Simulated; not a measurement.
# Hg2Si2Tm, r2SCAN +U: a self-consistent calculation at fixed positions

Program: an electronic-structure code (development build), plane waves with its own PAW datasets. The cell is a known structure type with other elements put in, then strained and with its atoms displaced. It was generated, and needn't be a real material.

## Input

Lengths are in Å, energies in eV and positions fractional. Keys for the starting density, mixing and convergence are left out.

```yaml
crystal:
  lattice:
    - [-0.049148, 4.422941, -0.036231]
    - [4.243058, -0.049148, 0.019725]
    - [2.070684, 2.235153, -5.992993]
  atoms:
    - { symbol: Hg, position: [0.715972, 0.239873, 0.488739] }
    - { symbol: Hg, position: [0.198498, 0.725016, 0.531625] }
    - { symbol: Si, position: [0.371748, 0.411218, 0.283379] }
    - { symbol: Si, position: [0.629625, 0.616962, 0.764434] }
    - { symbol: Tm, position: [0.974354, 0.994781, 0.985284] }
kpoints:
  mp_grid: { grid: [4, 5, 3], shift: [0.0, 0.0, 0.0] }
magnetization:
  spin_polarized: false
scf:
  occupations: { method: fermi_dirac }
hamiltonian:
  pseudopotentials: { kind: paw }
  xc: r2scan
  hubbard:
    projectors: all-electron-ortho-atomic
    sites: [{ species: Tm, l: f, u: 3.47, j: 0.47 }]
basis:
  ecutwfc: 500
```

## Result

- Free energy: -41853.5297 eV per cell, -8370.7059 eV per atom (its zero depends on the PAW datasets)
- Energy extrapolated to zero smearing: -41853.4481 eV per cell
- Valence electrons: 71
- k-points at the start of the run: 31
- Spin: not polarised

Electrons near each atom are the smooth valence density's integral over a sphere (radii in Å: Hg 1.40, Si 1.40, Tm 1.40). The spheres may overlap, only waves up to 11 Å⁻¹ are summed, and the values aren't ionic charges.

| Atom | Electrons |
|---|---|
| Hg 1 | 18.85 |
| Hg 2 | 18.88 |
| Si 3 | 3.45 |
| Si 4 | 3.28 |
| Tm 5 | 20.77 |

Eigenvalues of the Hubbard occupation matrices (for one spin):

- Tm 5 4f: 0.47 0.99 0.99 0.99 1.00 1.00 1.00

Long-wave Fourier components of the smooth valence density, as its integral over the cell times exp(-iG·r), in electrons:

| h k l | d, Å | Re | Im |
|---|---|---|---|
| 0 0 1 | 5.984 | -14.7 | 4.17 |
| 1 0 1 | 4.170 | 17.3 | 5.58 |
| 1 0 0 | 4.126 | 16.8 | 3.42 |
| 0 1 0 | 4.010 | 13.5 | 0.73 |
| 0 1 1 | 3.987 | 13.1 | 2.67 |
| 1 -1 0 | 3.096 | -7.14 | -1.81 |
| 1 1 1 | 3.027 | -6.73 | -3.87 |
| 0 0 2 | 2.992 | 37.3 | 0.55 |
| 1 0 2 | 2.986 | 11.1 | 4.17 |
| 1 0 -1 | 2.938 | 12.7 | -0.21 |
| 0 1 -1 | 2.919 | 21.1 | -0.09 |
| 0 1 2 | 2.893 | 22.0 | 2.68 |
| 1 -1 1 | 2.770 | 37.9 | 5.47 |
| 1 -1 -1 | 2.730 | 36.8 | 5.47 |

This state isn't known to be the ground state.
